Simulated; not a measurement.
# Pb2Dy7N2F2, r2SCAN: a self-consistent calculation at fixed positions

Program: an electronic-structure code (development build), plane waves with its own PAW datasets. The cell is disordered. It was generated, and needn't be a real material.

## Input

Lengths are in Å, energies in eV and positions fractional. Keys for the starting density, mixing and convergence are left out.

```yaml
crystal:
  lattice:
    - [8.302563, -0.199198, -0.596996]
    - [-0.601728, 6.464855, -1.29636]
    - [0.245958, 0.161952, 7.435284]
  atoms:
    - { symbol: Pb, position: [0.286933, 0.91613, 0.791076] }
    - { symbol: Pb, position: [0.871421, 0.66859, 0.02139] }
    - { symbol: Dy, position: [0.97279, 0.144268, 0.945235] }
    - { symbol: Dy, position: [0.569369, 0.270117, 0.005195] }
    - { symbol: Dy, position: [0.647946, 0.779077, 0.680607] }
    - { symbol: Dy, position: [0.86558, 0.428559, 0.378423] }
    - { symbol: Dy, position: [0.007466, 0.963893, 0.464567] }
    - { symbol: Dy, position: [0.2557, 0.600278, 0.087015] }
    - { symbol: "N", position: [0.306484, 0.795715, 0.454392] }
    - { symbol: "N", position: [0.205537, 0.168758, 0.23555] }
    - { symbol: F, position: [0.517544, 0.89685, 0.374323] }
    - { symbol: F, position: [0.081768, 0.408551, 0.700488] }
    - { symbol: Dy, position: [0.426649, 0.271521, 0.542704] }
kpoints:
  mp_grid: { grid: [2, 3, 3], shift: [0.5, 0.0, 0.0] }
magnetization:
  spin_polarized: false
scf:
  occupations: { method: fermi_dirac }
  lower_state_search: standard
hamiltonian:
  pseudopotentials: { kind: paw }
  xc: r2scan
basis:
  ecutwfc: 500
```

## Result

- Free energy: -100523.4966 eV per cell, -7732.5767 eV per atom (its zero depends on the PAW datasets)
- Energy extrapolated to zero smearing: -100522.2780 eV per cell
- Valence electrons: 192
- k-points at the start of the run: 9
- Spin: not polarised

Electrons near each atom are the smooth valence density's integral over a sphere (radii in Å: Pb 1.40, Dy 1.40, N 1.02, F 0.96). The spheres may overlap, only waves up to 11 Å⁻¹ are summed, and the values aren't ionic charges.

| Atom | Electrons |
|---|---|
| Pb 1 | 12.09 |
| Pb 2 | 12.10 |
| Dy 3 | 17.73 |
| Dy 4 | 17.76 |
| Dy 5 | 17.72 |
| Dy 6 | 17.74 |
| Dy 7 | 17.71 |
| Dy 8 | 17.66 |
| N 9 | 4.39 |
| N 10 | 4.39 |
| F 11 | 6.62 |
| F 12 | 6.64 |
| Dy 13 | 17.65 |

Long-wave Fourier components of the smooth valence density, as its integral over the cell times exp(-iG·r), in electrons:

| h k l | d, Å | Re | Im |
|---|---|---|---|
| 1 0 0 | 8.271 | 8.69 | -2.93 |
| 0 0 1 | 7.311 | -0.64 | 6.65 |
| 0 1 0 | 6.477 | 4.46 | -7.32 |
| 1 0 -1 | 5.643 | 7.35 | 10.9 |
| 1 -1 0 | 5.392 | 2.60 | -9.43 |
| 0 1 -1 | 5.357 | -7.61 | -23.1 |
| 1 0 1 | 5.326 | 4.33 | -14.1 |
| 1 1 0 | 4.850 | 3.34 | -6.12 |
| 1 -1 1 | 4.597 | -20.6 | 24.5 |
| 0 1 1 | 4.461 | -18.8 | 11.4 |
| 1 1 -1 | 4.402 | 12.5 | 26.5 |
| 2 0 0 | 4.135 | 20.1 | 13.5 |
| 1 -1 -1 | 4.121 | -4.63 | -7.27 |
| 1 1 1 | 3.757 | 24.3 | 3.16 |

This state isn't known to be the ground state.
